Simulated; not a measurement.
# O6B2Sc2, r2SCAN: a self-consistent calculation at fixed positions

Program: an electronic-structure code (development build), plane waves with its own PAW datasets. The cell is strained, with displaced atoms. It was generated, and needn't be a real material.

## Input

Lengths are in Å, energies in eV and positions fractional. Keys for the starting density, mixing and convergence are left out.

```yaml
crystal:
  lattice:
    - [4.851697, -0.001489, -0.046249]
    - [-2.427138, 4.243079, 0.022926]
    - [-2.475833, 1.41461, 5.22066]
  atoms:
    - { symbol: O, position: [0.971349, 0.716268, 0.760113] }
    - { symbol: O, position: [0.29406, 0.450448, 0.779289] }
    - { symbol: O, position: [0.524249, 0.013905, 0.740482] }
    - { symbol: O, position: [0.057849, 0.261482, 0.270642] }
    - { symbol: O, position: [0.762103, 0.511646, 0.233954] }
    - { symbol: O, position: [0.431734, 0.95148, 0.224172] }
    - { symbol: B, position: [0.293029, 0.753613, 0.77446] }
    - { symbol: B, position: [0.728667, 0.236968, 0.260054] }
    - { symbol: Sc, position: [0.970815, 0.014031, 0.017813] }
    - { symbol: Sc, position: [0.466451, 0.512705, 0.502619] }
kpoints:
  mp_grid: { grid: [5, 5, 4], shift: [0.0, 0.5, 0.5] }
magnetization:
  spin_polarized: false
scf:
  occupations: { method: fermi_dirac }
  lower_state_search: "off"
hamiltonian:
  pseudopotentials: { kind: paw }
  xc: r2scan
basis:
  ecutwfc: 500
```

## Result

- Free energy: -8020.1222 eV per cell, -802.0122 eV per atom (its zero depends on the PAW datasets)
- Energy extrapolated to zero smearing: -8020.1222 eV per cell
- Valence electrons: 64
- k-points at the start of the run: 50
- Spin: not polarised

Electrons near each atom are the smooth valence density's integral over a sphere (radii in Å: O 0.95, B 1.15, Sc 1.40). The spheres may overlap, only waves up to 11 Å⁻¹ are summed, and the values aren't ionic charges.

| Atom | Electrons |
|---|---|
| O 1 | 5.81 |
| O 2 | 5.87 |
| O 3 | 6.08 |
| O 4 | 5.87 |
| O 5 | 6.05 |
| O 6 | 5.88 |
| B 7 | 5.52 |
| B 8 | 5.39 |
| Sc 9 | 9.60 |
| Sc 10 | 9.76 |

Long-wave Fourier components of the smooth valence density, as the integral over the cell of the density times exp(-iG·r), in electrons:

| h k l | d, Å | Re | Im |
|---|---|---|---|
| 0 0 1 | 5.197 | 1.91 | -0.73 |
| 0 1 0 | 4.094 | -1.39 | -0.24 |
| 1 -1 -1 | 4.084 | 0.17 | -1.46 |
| 1 0 0 | 4.048 | -1.48 | -2.33 |
| 1 0 -1 | 3.730 | 5.74 | 5.08 |
| 0 1 1 | 3.726 | 4.15 | -1.05 |
| 1 -1 0 | 3.681 | 4.91 | 2.81 |
| 1 -1 -2 | 2.885 | 21.2 | 3.33 |
| 0 1 -1 | 2.870 | 18.6 | 0.95 |
| 1 0 1 | 2.837 | 16.5 | -0.84 |
| 0 0 2 | 2.598 | -14.9 | -0.61 |
| 1 0 -2 | 2.526 | -1.43 | -0.45 |
| 0 1 2 | 2.512 | 1.90 | -3.31 |
| 1 -1 1 | 2.487 | -0.64 | -0.38 |

This state isn't known to be the ground state.
